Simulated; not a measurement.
# F6Ti2, RPBE +U: a self-consistent calculation at fixed positions

Program: an electronic-structure code (development build), plane waves with its own PAW datasets. The cell is strained, with displaced atoms. It was generated, and needn't be a real material.

## Input

Lengths are in Å, energies in eV and positions fractional. Keys for the starting density, mixing and convergence are left out.

```yaml
crystal:
  lattice:
    - [5.516972, 0.000505, 0.000102]
    - [-2.758049, 4.777444, 0.000377]
    - [-2.758255, 1.592723, 4.616144]
  atoms:
    - { symbol: F, position: [0.798263, 0.751528, 0.740745] }
    - { symbol: F, position: [0.251479, 0.316506, 0.740587] }
    - { symbol: F, position: [0.696801, 0.192449, 0.758696] }
    - { symbol: F, position: [0.197376, 0.256617, 0.250873] }
    - { symbol: F, position: [0.763688, 0.694504, 0.264775] }
    - { symbol: F, position: [0.317063, 0.812259, 0.258995] }
    - { symbol: Ti, position: [0.995079, 0.008386, 0.000382], spin: 1.0 }
    - { symbol: Ti, position: [0.49794, 0.493513, 0.508051], spin: 1.0 }
kpoints:
  mp_grid: { grid: [4, 4, 4], shift: [0.0, 0.0, 0.5] }
magnetization:
  spin_polarized: true
scf:
  occupations: { method: fermi_dirac, width: 0.0788 }
hamiltonian:
  pseudopotentials: { kind: paw }
  xc: rpbe
  hubbard:
    projectors: all-electron-ortho-atomic
    sites:
      - { species: Ti, l: d, u_eff: 6.69 }
      - { species: F, l: p, u_eff: 0.0 }
    v: [{ species: [Ti, F], l: [d, p], v: 0.39, r_cut: 2.298 }]
basis:
  ecutwfc: 420
```

## Result

- Free energy: -9874.6795 eV per cell, -1234.3349 eV per atom (its zero depends on the PAW datasets)
- Energy extrapolated to zero smearing: -9874.6795 eV per cell
- Valence electrons: 66
- k-points at the start of the run: 32
- Spin: collinear
- Total spin moment of the cell: about 2.0 μB

Electrons near each atom are the smooth valence density's integral over a sphere (radii in Å: F 0.96, Ti 1.40). The spheres may overlap, only waves up to 11 Å⁻¹ are summed, and the values aren't ionic charges. The spin moments are the program's own, from other spheres that don't overlap.

| Atom | Electrons | Spin moment, μB |
|---|---|---|
| F 1 | 6.79 | 0.00 |
| F 2 | 6.80 | 0.00 |
| F 3 | 6.81 | 0.00 |
| F 4 | 6.80 | 0.00 |
| F 5 | 6.78 | 0.00 |
| F 6 | 6.77 | 0.00 |
| Ti 7 | 11.14 | 0.72 |
| Ti 8 | 11.39 | 0.71 |

Long-wave Fourier components of the smooth valence density, as the integral over the cell of the density times exp(-iG·r), in electrons:

| h k l | d, Å | Re | Im |
|---|---|---|---|
| 0 0 1 | 4.616 | -1.38 | 0.41 |
| 1 0 0 | 4.517 | -0.30 | 0.39 |
| 1 -1 -1 | 4.516 | -0.28 | 0.49 |
| 0 1 0 | 4.516 | -0.32 | -0.68 |
| 0 1 1 | 3.933 | 27.5 | -1.98 |
| 1 0 -1 | 3.933 | 27.4 | 1.18 |
| 1 -1 0 | 3.932 | 27.3 | 1.14 |
| 1 0 1 | 2.804 | 4.03 | -0.16 |
| 1 -1 -2 | 2.803 | 3.81 | 1.90 |
| 0 1 -1 | 2.803 | 4.67 | -0.51 |
| 1 1 0 | 2.759 | 1.14 | 0.71 |
| 2 -1 -1 | 2.759 | 1.89 | 1.86 |
| 1 -2 -1 | 2.758 | 1.52 | 0.33 |
| 0 1 2 | 2.396 | -0.54 | 0.35 |

This state isn't known to be the ground state.
